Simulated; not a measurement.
# P2Cu2Hf2Mo2Ta2N2, r2SCAN: a self-consistent calculation at fixed positions

Program: an electronic-structure code (development build), plane waves with its own PAW datasets. The cell is a stack of two films. It was generated, and needn't be a real material.

## Input

Lengths are in Å, energies in eV and positions fractional. Keys for the starting density, mixing and convergence are left out.

```yaml
crystal:
  lattice:
    - [7.364337, 0.016588, -0.207632]
    - [0.479463, -4.163731, 0.096394]
    - [-0.229024, -0.227745, 8.671471]
  atoms:
    - { symbol: P, position: [0.123557, 0.783305, 0.260629] }
    - { symbol: P, position: [0.339078, 0.161641, 0.557177] }
    - { symbol: Cu, position: [0.585746, 0.541393, 0.064909] }
    - { symbol: Cu, position: [0.8068, 0.933399, 0.368718] }
    - { symbol: Hf, position: [0.216321, 0.222846, 0.07612] }
    - { symbol: Hf, position: [0.4448, 0.638034, 0.386675] }
    - { symbol: Mo, position: [0.182446, 0.007682, 0.804433] }
    - { symbol: Mo, position: [0.376102, 0.501799, 0.784568] }
    - { symbol: Ta, position: [0.607671, 0.02802, 0.79317] }
    - { symbol: Ta, position: [0.939958, 0.528638, 0.778345] }
    - { symbol: "N", position: [0.888306, 0.032529, 0.789285] }
    - { symbol: "N", position: [0.667084, 0.540575, 0.791172] }
kpoints:
  mp_grid: { grid: [3, 4, 2], shift: [0.0, 0.0, 0.0] }
magnetization:
  spin_polarized: false
scf:
  occupations: { method: fermi_dirac }
  lower_state_search: "off"
hamiltonian:
  pseudopotentials: { kind: paw }
  xc: r2scan
basis:
  ecutwfc: 500
```

## Result

- Free energy: -76836.5941 eV per cell, -6403.0495 eV per atom (its zero depends on the PAW datasets)
- Energy extrapolated to zero smearing: -76836.4708 eV per cell
- Valence electrons: 164
- k-points at the start of the run: 14
- Spin: not polarised

Electrons near each atom are the smooth valence density's integral over a sphere (radii in Å: P 1.39, Cu 1.40, Hf 1.40, Mo 1.40, Ta 1.40, N 1.02). The spheres may overlap, only waves up to 11 Å⁻¹ are summed, and the values aren't ionic charges.

| Atom | Electrons |
|---|---|
| P 1 | 4.52 |
| P 2 | 4.62 |
| Cu 3 | 18.15 |
| Cu 4 | 18.03 |
| Hf 5 | 23.84 |
| Hf 6 | 23.71 |
| Mo 7 | 13.07 |
| Mo 8 | 13.02 |
| Ta 9 | 11.40 |
| Ta 10 | 11.33 |
| N 11 | 5.01 |
| N 12 | 5.06 |

Long-wave Fourier components of the smooth valence density, as its integral over the cell times exp(-iG·r), in electrons:

| h k l | d, Å | Re | Im |
|---|---|---|---|
| 0 0 1 | 8.653 | 17.9 | 6.09 |
| 1 0 0 | 7.308 | -26.6 | -13.8 |
| 1 0 -1 | 5.756 | 3.64 | -24.0 |
| 1 0 1 | 5.425 | 3.91 | -5.66 |
| 0 0 2 | 4.326 | -16.5 | 29.3 |
| 0 1 0 | 4.160 | -8.33 | 6.54 |
| 0 1 1 | 3.829 | 0.06 | -25.9 |
| 1 0 -2 | 3.825 | 4.92 | -1.85 |
| 1 1 0 | 3.808 | 9.75 | -10.7 |
| 0 1 -1 | 3.675 | -21.6 | -28.8 |
| 2 0 0 | 3.654 | -8.18 | 1.04 |
| 1 0 2 | 3.628 | -29.3 | -12.4 |
| 1 1 1 | 3.507 | -16.1 | -28.5 |
| 1 1 -1 | 3.464 | -12.8 | -12.8 |

This state isn't known to be the ground state.
